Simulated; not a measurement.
# Pb4K4La2, r2SCAN: a self-consistent calculation at fixed positions

Program: an electronic-structure code (development build), plane waves with its own PAW datasets. The cell is a known structure type with other elements put in, then strained and with its atoms displaced. It was generated, and needn't be a real material.

## Input

Lengths are in Å, energies in eV and positions fractional. Keys for the starting density, mixing and convergence are left out.

```yaml
crystal:
  lattice:
    - [5.257823, 0.023778, -0.029559]
    - [0.023778, 5.353153, 0.005923]
    - [-0.071591, 0.014346, 12.749098]
  atoms:
    - { symbol: Pb, position: [0.002547, 0.499543, 0.874259] }
    - { symbol: Pb, position: [0.481871, 0.983, 0.125743] }
    - { symbol: K, position: [0.008898, 0.989966, 0.998883] }
    - { symbol: K, position: [0.500485, 0.496911, 0.00499] }
    - { symbol: K, position: [0.960425, 0.474015, 0.636742] }
    - { symbol: K, position: [0.517225, 0.997957, 0.358833] }
    - { symbol: La, position: [0.001388, 0.484239, 0.25819] }
    - { symbol: La, position: [0.536773, 0.997409, 0.762243] }
    - { symbol: Pb, position: [0.996481, 0.008028, 0.505475] }
    - { symbol: Pb, position: [0.479102, 0.463279, 0.4938] }
kpoints:
  mp_grid: { grid: [4, 4, 2], shift: [0.0, 0.0, 0.5] }
magnetization:
  spin_polarized: false
scf:
  occupations: { method: fermi_dirac, width: 0.0302 }
  lower_state_search: "off"
hamiltonian:
  pseudopotentials: { kind: paw }
  xc: r2scan
basis:
  ecutwfc: 500
```

## Result

- Free energy: -66380.4073 eV per cell, -6638.0407 eV per atom (its zero depends on the PAW datasets)
- Energy extrapolated to zero smearing: -66380.3859 eV per cell
- Valence electrons: 114
- k-points at the start of the run: 16
- Spin: not polarised

Electrons near each atom are the smooth valence density's integral over a sphere (radii in Å: Pb 1.40, K 1.40, La 1.40). The spheres may overlap, only waves up to 11 Å⁻¹ are summed, and the values aren't ionic charges.

| Atom | Electrons |
|---|---|
| Pb 1 | 12.14 |
| Pb 2 | 12.14 |
| K 3 | 7.98 |
| K 4 | 7.98 |
| K 5 | 7.97 |
| K 6 | 7.98 |
| La 7 | 8.02 |
| La 8 | 8.03 |
| Pb 9 | 12.03 |
| Pb 10 | 12.03 |

Long-wave Fourier components of the smooth valence density, as its integral over the cell times exp(-iG·r), in electrons:

| h k l | d, Å | Re | Im |
|---|---|---|---|
| 0 0 1 | 12.748 | -1.52 | -0.44 |
| 0 0 2 | 6.374 | 19.7 | 1.83 |
| 0 1 0 | 5.353 | 0.33 | -3.38 |
| 1 0 0 | 5.257 | 0.16 | 1.06 |
| 0 1 1 | 4.940 | 1.57 | -6.14 |
| 0 1 -1 | 4.931 | -0.20 | 15.9 |
| 1 0 -1 | 4.880 | 2.21 | -14.8 |
| 1 0 1 | 4.841 | -4.19 | 11.6 |
| 0 0 3 | 4.250 | -10.9 | 0.00 |
| 0 1 2 | 4.104 | 0.08 | -9.88 |
| 0 1 -2 | 4.095 | -0.25 | 6.15 |
| 1 0 -2 | 4.078 | 0.44 | -9.27 |
| 1 0 2 | 4.034 | 0.05 | 3.24 |
| 1 1 0 | 3.768 | -10.3 | 0.12 |

This state isn't known to be the ground state.
